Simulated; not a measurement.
# Na5SRuO2, a composed functional: a self-consistent calculation at fixed positions

Program: an electronic-structure code (development build), plane waves with its own PAW datasets. The cell is a known structure type with other elements put in, at an estimated volume. It was generated, and needn't be a real material.

## Input

Lengths are in Å, energies in eV and positions fractional. Keys for the starting density, mixing and convergence are left out.

```yaml
crystal:
  lattice:
    - [4.598281, 0.0, 0.0]
    - [0.0, 4.598281, 0.0]
    - [0.0, 0.0, 8.056517]
  atoms:
    - { symbol: Na, position: [0.0, 0.0, 0.5] }
    - { symbol: S, position: [0.5, 0.5, 0.5] }
    - { symbol: Na, position: [0.0, 0.5, 0.2558] }
    - { symbol: Na, position: [0.5, 0.0, 0.2558] }
    - { symbol: Na, position: [0.0, 0.5, 0.7442] }
    - { symbol: Na, position: [0.5, 0.0, 0.7442] }
    - { symbol: Ru, position: [0.0, 0.0, 0.0] }
    - { symbol: O, position: [0.0, 0.0, 0.2187] }
    - { symbol: O, position: [0.0, 0.0, 0.7813] }
kpoints:
  mp_grid: { grid: [2, 2, 1], shift: [0, 0, 0] }
magnetization:
  spin_polarized: false
scf:
  occupations: { method: gaussian, width: 0.0571 }
hamiltonian:
  pseudopotentials: { kind: paw }
  xc: { exchange: pbe, correlation: pbe, exx: { coeff: 0.369 } }
basis:
  ecutwfc: 420
```

## Result

The hybrid ran on the mesh above. Its free energy and density were then corrected to a 4×4×3 mesh, by adding the change that a PBE run showed between the two meshes.

- Free energy: -15354.6113 eV per cell, -1706.0679 eV per atom (its zero depends on the PAW datasets)
- Valence electrons: 79
- k-points at the start of the run: 3
- Spin: not polarised

Electrons near each atom are the smooth valence density's integral over a sphere (radii in Å: Na 1.40, S 1.32, Ru 1.40, O 0.95). The spheres may overlap, only waves up to 11 Å⁻¹ are summed, and the values aren't ionic charges.

| Atom | Electrons |
|---|---|
| Na 1 | 8.37 |
| S 2 | 5.27 |
| Na 3 | 8.36 |
| Na 4 | 8.36 |
| Na 5 | 8.36 |
| Na 6 | 8.36 |
| Ru 7 | 15.99 |
| O 8 | 5.83 |
| O 9 | 5.83 |

Long-wave Fourier components of the smooth valence density, as its integral over the cell times exp(-iG·r), in electrons:

| h k l | d, Å | Re | Im |
|---|---|---|---|
| 0 0 1 | 8.056 | 2.02 | 0.00 |
| 0 1 0 | 4.598 | 26.7 | 0.00 |
| 1 0 0 | 4.598 | 26.7 | 0.00 |
| 0 0 2 | 4.028 | -15.6 | 0.00 |
| 0 1 1 | 3.994 | 10.5 | 0.00 |
| 0 1 -1 | 3.994 | 10.5 | 0.00 |
| 1 0 1 | 3.994 | 10.5 | 0.00 |
| 1 0 -1 | 3.994 | 10.5 | 0.00 |
| 1 1 0 | 3.252 | 2.08 | 0.00 |
| 1 -1 0 | 3.252 | 2.08 | 0.00 |
| 0 1 2 | 3.030 | 5.16 | 0.00 |
| 0 1 -2 | 3.030 | 5.16 | 0.00 |
| 1 0 2 | 3.030 | 5.16 | 0.00 |
| 1 0 -2 | 3.030 | 5.16 | 0.00 |

This state isn't known to be the ground state.
